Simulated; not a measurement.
# BCr3Nd, PBE: a self-consistent calculation at fixed positions

Program: an electronic-structure code (development build), plane waves with its own PAW datasets. The cell is a known structure type with other elements put in, at an estimated volume. It was generated, and needn't be a real material.

## Input

Lengths are in Å, energies in eV and positions fractional. Keys for the starting density, mixing and convergence are left out.

```yaml
crystal:
  lattice:
    - [4.040558, 0.0, 0.0]
    - [0.0, 4.040558, 0.0]
    - [0.0, 0.0, 4.040558]
  atoms:
    - { symbol: B, position: [0.5, 0.5, 0.5] }
    - { symbol: Cr, position: [0.0, 0.5, 0.5] }
    - { symbol: Cr, position: [0.5, 0.0, 0.5] }
    - { symbol: Cr, position: [0.5, 0.5, 0.0] }
    - { symbol: Nd, position: [0.0, 0.0, 0.0] }
kpoints:
  mp_grid: { grid: [5, 5, 5], shift: [0.0, 0.0, 0.0] }
magnetization:
  spin_polarized: false
scf:
  occupations: { method: fermi_dirac }
  lower_state_search: "off"
hamiltonian:
  pseudopotentials: { kind: paw }
  xc: pbe
basis:
  ecutwfc: 420
```

## Result

- Free energy: -17617.3682 eV per cell, -3523.4736 eV per atom (its zero depends on the PAW datasets)
- Energy extrapolated to zero smearing: -17617.1469 eV per cell
- Valence electrons: 59
- k-points at the start of the run: 10
- Spin: not polarised

Electrons near each atom are the smooth valence density's integral over a sphere (radii in Å: B 1.15, Cr 1.40, Nd 1.40). The spheres may overlap, only waves up to 11 Å⁻¹ are summed, and the values aren't ionic charges.

| Atom | Electrons |
|---|---|
| B 1 | 3.53 |
| Cr 2 | 13.83 |
| Cr 3 | 13.83 |
| Cr 4 | 13.83 |
| Nd 5 | 11.94 |

Long-wave Fourier components of the smooth valence density, as its integral over the cell times exp(-iG·r), in electrons:

| h k l | d, Å | Re | Im |
|---|---|---|---|
| 0 0 1 | 4.041 | -4.13 | 0.00 |
| 0 1 0 | 4.041 | -4.13 | 0.00 |
| 1 0 0 | 4.041 | -4.13 | 0.00 |
| 0 1 1 | 2.857 | -1.60 | 0.00 |
| 0 1 -1 | 2.857 | -1.60 | 0.00 |
| 1 0 1 | 2.857 | -1.60 | 0.00 |
| 1 0 -1 | 2.857 | -1.60 | 0.00 |
| 1 1 0 | 2.857 | -1.60 | 0.00 |
| 1 -1 0 | 2.857 | -1.60 | 0.00 |
| 1 1 1 | 2.333 | 26.4 | 0.00 |
| 1 1 -1 | 2.333 | 26.4 | 0.00 |
| 1 -1 1 | 2.333 | 26.4 | 0.00 |
| 1 -1 -1 | 2.333 | 26.4 | 0.00 |
| 0 0 2 | 2.020 | 23.5 | 0.00 |

This state isn't known to be the ground state.
